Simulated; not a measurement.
# Ge2Zn2P4, PBE: a self-consistent calculation at fixed positions

Program: an electronic-structure code (development build), plane waves with its own PAW datasets. The cell matches entry 2310649 of the Crystallography Open Database, at 1.001 times its volume per atom.

## Input

Lengths are in Å, energies in eV and positions fractional. Keys for the starting density, mixing and convergence are left out.

```yaml
crystal:
  lattice:
    - [0.0, 5.46252, 0.0]
    - [5.46252, 0.0, 0.0]
    - [2.73126, 2.73126, -5.382483]
  atoms:
    - { symbol: Ge, position: [0.5, 0.5, 0.0] }
    - { symbol: Ge, position: [0.25, 0.75, 0.5] }
    - { symbol: Zn, position: [0.0, 0.0, 0.0] }
    - { symbol: Zn, position: [0.75, 0.25, 0.5] }
    - { symbol: P, position: [0.375, 0.389, 0.75] }
    - { symbol: P, position: [0.611, 0.125, 0.25] }
    - { symbol: P, position: [0.875, 0.861, 0.75] }
    - { symbol: P, position: [0.139, 0.625, 0.25] }
kpoints:
  mp_grid: { grid: [4, 4, 4], shift: [0.0, 0.0, 0.5] }
magnetization:
  spin_polarized: false
scf:
  occupations: { method: fermi_dirac }
  lower_state_search: "off"
hamiltonian:
  pseudopotentials: { kind: paw }
  xc: pbe
basis:
  ecutwfc: 420
```

## Result

- Free energy: -18252.4943 eV per cell, -2281.5618 eV per atom (its zero depends on the PAW datasets)
- Energy extrapolated to zero smearing: -18252.4942 eV per cell
- Valence electrons: 72
- k-points at the start of the run: 11
- Spin: not polarised

Electrons near each atom are the smooth valence density's integral over a sphere (radii in Å: Ge 1.40, Zn 1.40, P 1.39). The spheres may overlap, only waves up to 11 Å⁻¹ are summed, and the values aren't ionic charges.

| Atom | Electrons |
|---|---|
| Ge 1 | 13.32 |
| Ge 2 | 13.32 |
| Zn 3 | 11.50 |
| Zn 4 | 11.50 |
| P 5 | 4.68 |
| P 6 | 4.68 |
| P 7 | 4.68 |
| P 8 | 4.68 |

Long-wave Fourier components of the smooth valence density, as its integral over the cell times exp(-iG·r), in electrons:

| h k l | d, Å | Re | Im |
|---|---|---|---|
| 0 1 0 | 4.871 | -1.94 | 1.94 |
| 0 1 1 | 4.871 | -1.94 | -1.94 |
| 1 0 0 | 4.871 | -1.94 | -1.94 |
| 1 0 1 | 4.871 | -1.94 | 1.94 |
| 1 1 0 | 3.138 | 37.0 | 7.92 |
| 1 1 2 | 3.138 | 37.0 | -7.92 |
| 1 -1 1 | 3.138 | 37.0 | 7.92 |
| 1 -1 -1 | 3.138 | 37.0 | -7.92 |
| 0 1 2 | 2.999 | -0.92 | 0.92 |
| 0 1 -1 | 2.999 | -0.92 | -0.92 |
| 1 0 2 | 2.999 | -0.92 | -0.92 |
| 1 0 -1 | 2.999 | -0.92 | 0.92 |
| 0 2 1 | 2.731 | 28.6 | 0.00 |
| 2 0 1 | 2.731 | 28.6 | 0.00 |

This state isn't known to be the ground state.
